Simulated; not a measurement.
# Cu2H2, r2SCAN: a self-consistent calculation at fixed positions

Program: an electronic-structure code (development build), plane waves with its own PAW datasets. The cell is a slab in vacuum. It was generated, and needn't be a real material.

## Input

Lengths are in Å, energies in eV and positions fractional. Keys for the starting density, mixing and convergence are left out.

```yaml
crystal:
  lattice:
    - [2.881178, 0.0, 0.0]
    - [1.446134, -2.48089, 0.0]
    - [0.0, 0.0, 15.107012]
  atoms:
    - { symbol: Cu, position: [0.331937, 0.326529, 0.09424] }
    - { symbol: Cu, position: [0.653184, 0.660401, 0.248759] }
    - { symbol: H, position: [0.322247, 0.333733, 0.214811] }
    - { symbol: H, position: [0.668811, 0.652685, 0.0583] }
kpoints:
  mp_grid: { grid: [7, 7, 1], shift: [0.5, 0.5, 0.0] }
magnetization:
  spin_polarized: false
scf:
  occupations: { method: fermi_dirac, width: 0.0276 }
hamiltonian:
  pseudopotentials: { kind: paw }
  xc: r2scan
basis:
  ecutwfc: 500
```

## Result

- Free energy: -13293.1096 eV per cell, -3323.2774 eV per atom (its zero depends on the PAW datasets)
- Energy extrapolated to zero smearing: -13293.1095 eV per cell
- Valence electrons: 40
- k-points at the start of the run: 25
- Spin: not polarised

Electrons near each atom are the smooth valence density's integral over a sphere (radii in Å: Cu 1.40, H 0.66). The spheres may overlap, only waves up to 11 Å⁻¹ are summed, and the values aren't ionic charges.

| Atom | Electrons |
|---|---|
| Cu 1 | 18.49 |
| Cu 2 | 18.40 |
| H 3 | 0.72 |
| H 4 | 0.69 |

Long-wave Fourier components of the smooth valence density, as the integral over the cell of the density times exp(-iG·r), in electrons:

| h k l | d, Å | Re | Im |
|---|---|---|---|
| 0 0 1 | 15.107 | 16.9 | -30.5 |
| 0 0 2 | 7.553 | -11.4 | -18.1 |
| 0 0 3 | 5.036 | -4.05 | 0.27 |
| 0 0 4 | 3.777 | 5.10 | -10.7 |
| 0 0 5 | 3.021 | -13.4 | -18.2 |
| 0 0 6 | 2.518 | -26.1 | 3.67 |
| 1 1 0 | 2.494 | -12.9 | -1.13 |
| 1 0 0 | 2.489 | -14.6 | -0.67 |
| 0 1 0 | 2.481 | -13.8 | -0.56 |
| 1 1 1 | 2.461 | -11.9 | 18.1 |
| 1 1 -1 | 2.461 | -0.60 | -0.85 |
| 1 0 1 | 2.456 | -1.66 | 2.44 |
| 1 0 -1 | 2.456 | -9.79 | -20.4 |
| 0 1 1 | 2.448 | -1.17 | 1.57 |

This state isn't known to be the ground state.
